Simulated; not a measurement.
# Ni3Ta3P3, a composed functional: a self-consistent calculation at fixed positions

Program: an electronic-structure code (development build), plane waves with its own PAW datasets. The cell is a known structure type with other elements put in, at an estimated volume. It was generated, and needn't be a real material.

## Input

Lengths are in Å, energies in eV and positions fractional. Keys for the starting density, mixing and convergence are left out.

```yaml
crystal:
  lattice:
    - [2.9504, 5.110237, 0.0]
    - [-2.9504, 5.110237, 0.0]
    - [0.0, 0.0, 3.729152]
  atoms:
    - { symbol: Ni, position: [0.25034, 0.74966, 0.0] }
    - { symbol: Ni, position: [0.74966, 0.0, 0.0] }
    - { symbol: Ni, position: [0.0, 0.25034, 0.0] }
    - { symbol: Ta, position: [0.58647, 0.41353, 0.5] }
    - { symbol: Ta, position: [0.41353, 0.0, 0.5] }
    - { symbol: Ta, position: [0.0, 0.58647, 0.5] }
    - { symbol: P, position: [0.33333, 0.33334, 0.0] }
    - { symbol: P, position: [0.66667, 0.66666, 0.0] }
    - { symbol: P, position: [0.0, 0.0, 0.5] }
kpoints:
  mp_grid: { grid: [4, 4, 5], shift: [0.0, 0.0, 0.5] }
magnetization:
  spin_polarized: false
scf:
  occupations: { method: cold, width: 0.2671 }
  lower_state_search: "off"
hamiltonian:
  pseudopotentials: { kind: paw }
  xc: { exchange: rpw86, correlation: pbe }
basis:
  ecutwfc: 420
```

## Result

- Free energy: -49925.4593 eV per cell, -5547.2733 eV per atom (its zero depends on the PAW datasets)
- Energy extrapolated to zero smearing: -49925.4762 eV per cell
- Valence electrons: 108
- k-points at the start of the run: 12
- Spin: not polarised

Electrons near each atom are the smooth valence density's integral over a sphere (radii in Å: Ni 1.38, Ta 1.40, P 1.39). The spheres may overlap, only waves up to 11 Å⁻¹ are summed, and the values aren't ionic charges.

| Atom | Electrons |
|---|---|
| Ni 1 | 18.39 |
| Ni 2 | 18.39 |
| Ni 3 | 18.39 |
| Ta 4 | 11.49 |
| Ta 5 | 11.49 |
| Ta 6 | 11.49 |
| P 7 | 5.50 |
| P 8 | 5.50 |
| P 9 | 5.44 |

Long-wave Fourier components of the smooth valence density, as the integral over the cell of the density times exp(-iG·r), in electrons:

| h k l | d, Å | Re | Im |
|---|---|---|---|
| 1 1 0 | 5.110 | 9.00 | 0.00 |
| 0 1 0 | 5.110 | 9.00 | 0.00 |
| 1 0 0 | 5.110 | 9.00 | 0.00 |
| 0 0 1 | 3.729 | 22.6 | 0.00 |
| 0 1 1 | 3.012 | 14.6 | 0.00 |
| 0 1 -1 | 3.012 | 14.6 | 0.00 |
| 1 0 1 | 3.012 | 14.6 | 0.00 |
| 1 0 -1 | 3.012 | 14.6 | 0.00 |
| 1 1 1 | 3.012 | 14.6 | 0.00 |
| 1 1 -1 | 3.012 | 14.6 | 0.00 |
| 1 2 0 | 2.950 | -16.5 | 14.8 |
| 1 -1 0 | 2.950 | -16.5 | 14.8 |
| 2 1 0 | 2.950 | -16.5 | -14.8 |
| 2 2 0 | 2.555 | -2.36 | 0.00 |

This state isn't known to be the ground state. Spin polarisation was switched off, and a magnetic state may lie much lower.
